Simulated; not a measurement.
# Fe2Cl4, PBE: a self-consistent calculation at fixed positions

Program: an electronic-structure code (development build), plane waves with its own PAW datasets. The cell is strained, with displaced atoms. It was generated, and needn't be a real material.

## Input

Lengths are in Å, energies in eV and positions fractional. Keys for the starting density, mixing and convergence are left out.

```yaml
crystal:
  lattice:
    - [5.689274, -3.106024, -0.167017]
    - [-2.086591, 1.01829, 5.880015]
    - [-1.995145, -3.277013, 0.067827]
  atoms:
    - { symbol: Fe, position: [0.026102, 0.013978, 0.962954] }
    - { symbol: Fe, position: [0.528032, 0.992691, 0.378207] }
    - { symbol: Cl, position: [0.089992, 0.714179, 0.587168] }
    - { symbol: Cl, position: [0.546449, 0.761936, 0.993693] }
    - { symbol: Cl, position: [0.39843, 0.197555, 0.068331] }
    - { symbol: Cl, position: [0.901744, 0.220709, 0.512562] }
kpoints:
  mp_grid: { grid: [3, 3, 5], shift: [0.0, 0.5, 0.0] }
magnetization:
  spin_polarized: false
scf:
  occupations: { method: fermi_dirac }
  lower_state_search: "off"
hamiltonian:
  pseudopotentials: { kind: paw }
  xc: pbe
basis:
  ecutwfc: 420
```

## Result

- Free energy: -13278.7033 eV per cell, -2213.1172 eV per atom (its zero depends on the PAW datasets)
- Energy extrapolated to zero smearing: -13278.5157 eV per cell
- Valence electrons: 60
- k-points at the start of the run: 23
- Spin: not polarised

Electrons near each atom are the smooth valence density's integral over a sphere (radii in Å: Fe 1.40, Cl 1.28). The spheres may overlap, only waves up to 11 Å⁻¹ are summed, and the values aren't ionic charges.

| Atom | Electrons |
|---|---|
| Fe 1 | 15.13 |
| Fe 2 | 15.68 |
| Cl 3 | 6.10 |
| Cl 4 | 6.21 |
| Cl 5 | 6.33 |
| Cl 6 | 6.18 |

Long-wave Fourier components of the smooth valence density, as the integral over the cell of the density times exp(-iG·r), in electrons:

| h k l | d, Å | Re | Im |
|---|---|---|---|
| 1 0 0 | 5.966 | -0.52 | -1.42 |
| 0 1 0 | 5.816 | 30.6 | -0.25 |
| 1 -1 0 | 5.328 | -3.17 | 3.25 |
| 0 0 1 | 3.830 | 3.48 | -4.89 |
| 1 1 0 | 3.533 | -0.85 | -1.96 |
| 1 0 -1 | 3.269 | 5.43 | -18.9 |
| 0 1 1 | 3.251 | 1.70 | -6.72 |
| 2 -1 0 | 3.210 | 10.4 | -7.46 |
| 1 -1 -1 | 3.201 | 23.8 | -12.2 |
| 1 0 1 | 3.180 | 9.25 | 9.03 |
| 0 1 -1 | 3.149 | 6.93 | 5.89 |
| 1 -2 0 | 3.139 | 2.18 | 4.96 |
| 1 -1 1 | 3.027 | 25.8 | 5.28 |
| 2 0 0 | 2.983 | 27.7 | -6.10 |

This state isn't known to be the ground state. Spin polarisation was switched off, and a magnetic state may lie much lower.
